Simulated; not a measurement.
# Li2Br2O2Ni3Al3Tb3, PBE: a self-consistent calculation at fixed positions

Program: an electronic-structure code (development build), plane waves with its own PAW datasets. The cell is a stack of two films. It was generated, and needn't be a real material.

## Input

Lengths are in Å, energies in eV and positions fractional. Keys for the starting density, mixing and convergence are left out.

```yaml
crystal:
  lattice:
    - [3.740572, 0.069263, 0.01184]
    - [-0.126301, -6.793243, -0.079605]
    - [0.031273, 0.115304, 10.257091]
  atoms:
    - { symbol: Li, position: [0.361481, 0.914218, 0.246194] }
    - { symbol: Li, position: [0.868348, 0.538821, 0.084987] }
    - { symbol: Br, position: [0.357664, 0.357234, 0.251093] }
    - { symbol: Br, position: [0.839414, 0.115798, 0.079572] }
    - { symbol: O, position: [0.403481, 0.719964, 0.074028] }
    - { symbol: O, position: [0.90409, 0.724066, 0.271012] }
    - { symbol: Ni, position: [0.888037, 0.247733, 0.917403] }
    - { symbol: Al, position: [0.383256, 0.611308, 0.445399] }
    - { symbol: Al, position: [0.374749, 0.120718, 0.739793] }
    - { symbol: Al, position: [0.340199, 0.47389, 0.913554] }
    - { symbol: Ni, position: [0.358193, 0.224363, 0.463626] }
    - { symbol: Ni, position: [0.382957, 0.734841, 0.687399] }
    - { symbol: Tb, position: [0.913214, 0.491335, 0.634795] }
    - { symbol: Tb, position: [0.888109, 0.9266, 0.547318] }
    - { symbol: Tb, position: [0.87972, 0.779434, 0.883149] }
kpoints:
  mp_grid: { grid: [5, 3, 2], shift: [0.0, 0.5, 0.0] }
magnetization:
  spin_polarized: false
scf:
  occupations: { method: fermi_dirac }
  lower_state_search: "off"
hamiltonian:
  pseudopotentials: { kind: paw }
  xc: pbe
basis:
  ecutwfc: 420
```

## Result

- Free energy: -56059.9947 eV per cell, -3737.3330 eV per atom (its zero depends on the PAW datasets)
- Energy extrapolated to zero smearing: -56058.8023 eV per cell
- Valence electrons: 152
- k-points at the start of the run: 16
- Spin: not polarised

Electrons near each atom are the smooth valence density's integral over a sphere (radii in Å: Li 1.40, Br 1.40, O 0.95, Ni 1.38, Al 1.40, Tb 1.40). The spheres may overlap, only waves up to 11 Å⁻¹ are summed, and the values aren't ionic charges.

| Atom | Electrons |
|---|---|
| Li 1 | 2.68 |
| Li 2 | 3.00 |
| Br 3 | 6.13 |
| Br 4 | 6.69 |
| O 5 | 5.46 |
| O 6 | 5.38 |
| Ni 7 | 18.31 |
| Al 8 | 2.03 |
| Al 9 | 1.98 |
| Al 10 | 2.25 |
| Ni 11 | 17.47 |
| Ni 12 | 17.98 |
| Tb 13 | 17.16 |
| Tb 14 | 17.03 |
| Tb 15 | 16.99 |

Long-wave Fourier components of the smooth valence density, as its integral over the cell times exp(-iG·r), in electrons:

| h k l | d, Å | Re | Im |
|---|---|---|---|
| 0 0 1 | 10.255 | -12.1 | 32.5 |
| 0 1 0 | 6.788 | -1.17 | 10.8 |
| 0 1 -1 | 5.721 | 15.0 | 5.92 |
| 0 1 1 | 5.602 | -19.5 | -3.97 |
| 0 0 2 | 5.128 | 18.5 | -6.35 |
| 0 1 -2 | 4.137 | -4.68 | -34.7 |
| 0 1 2 | 4.047 | 35.7 | -15.6 |
| 1 0 0 | 3.739 | 20.4 | 10.9 |
| 1 0 1 | 3.519 | 0.53 | 32.5 |
| 1 0 -1 | 3.506 | 23.3 | 4.04 |
| 0 0 3 | 3.418 | -0.24 | 26.6 |
| 0 2 0 | 3.394 | -39.6 | 4.53 |
| 1 -1 0 | 3.327 | 3.74 | 3.02 |
| 0 2 -1 | 3.244 | -14.5 | 1.53 |

This state isn't known to be the ground state.
